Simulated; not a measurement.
# Si2S2Hf2, PBE: a self-consistent calculation at fixed positions

Program: an electronic-structure code (development build), plane waves with its own PAW datasets. The cell is disordered. It was generated, and needn't be a real material.

## Input

Lengths are in Å, energies in eV and positions fractional. Keys for the starting density, mixing and convergence are left out.

```yaml
crystal:
  lattice:
    - [4.343471, 0.219118, -0.246232]
    - [0.194882, 5.46427, -0.143065]
    - [-1.114765, 0.248478, 4.374947]
  atoms:
    - { symbol: Si, position: [0.0724, 0.742919, 0.803732] }
    - { symbol: Si, position: [0.024148, 0.425922, 0.114845] }
    - { symbol: S, position: [0.004065, 0.018254, 0.133579] }
    - { symbol: S, position: [0.619354, 0.265399, 0.243187] }
    - { symbol: Hf, position: [0.472989, 0.688682, 0.46681] }
    - { symbol: Hf, position: [0.237946, 0.19228, 0.683662] }
kpoints:
  mp_grid: { grid: [4, 4, 4], shift: [0.5, 0.5, 0.5] }
magnetization:
  spin_polarized: false
scf:
  occupations: { method: fermi_dirac }
  lower_state_search: "off"
hamiltonian:
  pseudopotentials: { kind: paw }
  xc: pbe
basis:
  ecutwfc: 420
```

## Result

- Free energy: -34517.4860 eV per cell, -5752.9143 eV per atom (its zero depends on the PAW datasets)
- Energy extrapolated to zero smearing: -34517.4196 eV per cell
- Valence electrons: 72
- k-points at the start of the run: 32
- Spin: not polarised

Electrons near each atom are the smooth valence density's integral over a sphere (radii in Å: Si 1.40, S 1.32, Hf 1.40). The spheres may overlap, only waves up to 11 Å⁻¹ are summed, and the values aren't ionic charges.

| Atom | Electrons |
|---|---|
| Si 1 | 3.85 |
| Si 2 | 3.97 |
| S 3 | 5.81 |
| S 4 | 5.69 |
| Hf 5 | 24.07 |
| Hf 6 | 24.09 |

Long-wave Fourier components of the smooth valence density, as the integral over the cell of the density times exp(-iG·r), in electrons:

| h k l | d, Å | Re | Im |
|---|---|---|---|
| 0 1 0 | 5.442 | 1.04 | -3.73 |
| 0 0 1 | 4.311 | -23.8 | 8.57 |
| 1 0 0 | 4.138 | -13.8 | -22.9 |
| 1 0 -1 | 3.570 | 2.19 | 5.06 |
| 0 1 1 | 3.463 | 19.6 | -4.00 |
| 1 1 0 | 3.462 | -2.45 | -21.4 |
| 0 1 -1 | 3.301 | -9.01 | -16.3 |
| 1 -1 0 | 3.149 | 20.5 | 10.2 |
| 1 1 -1 | 3.047 | -5.54 | 36.8 |
| 1 -1 -1 | 2.927 | -16.6 | -28.1 |
| 0 2 0 | 2.721 | -24.0 | -21.4 |
| 1 0 1 | 2.618 | 31.9 | 13.3 |
| 1 1 1 | 2.449 | 2.37 | -1.23 |
| 1 2 0 | 2.383 | 0.41 | 20.5 |

This state isn't known to be the ground state.
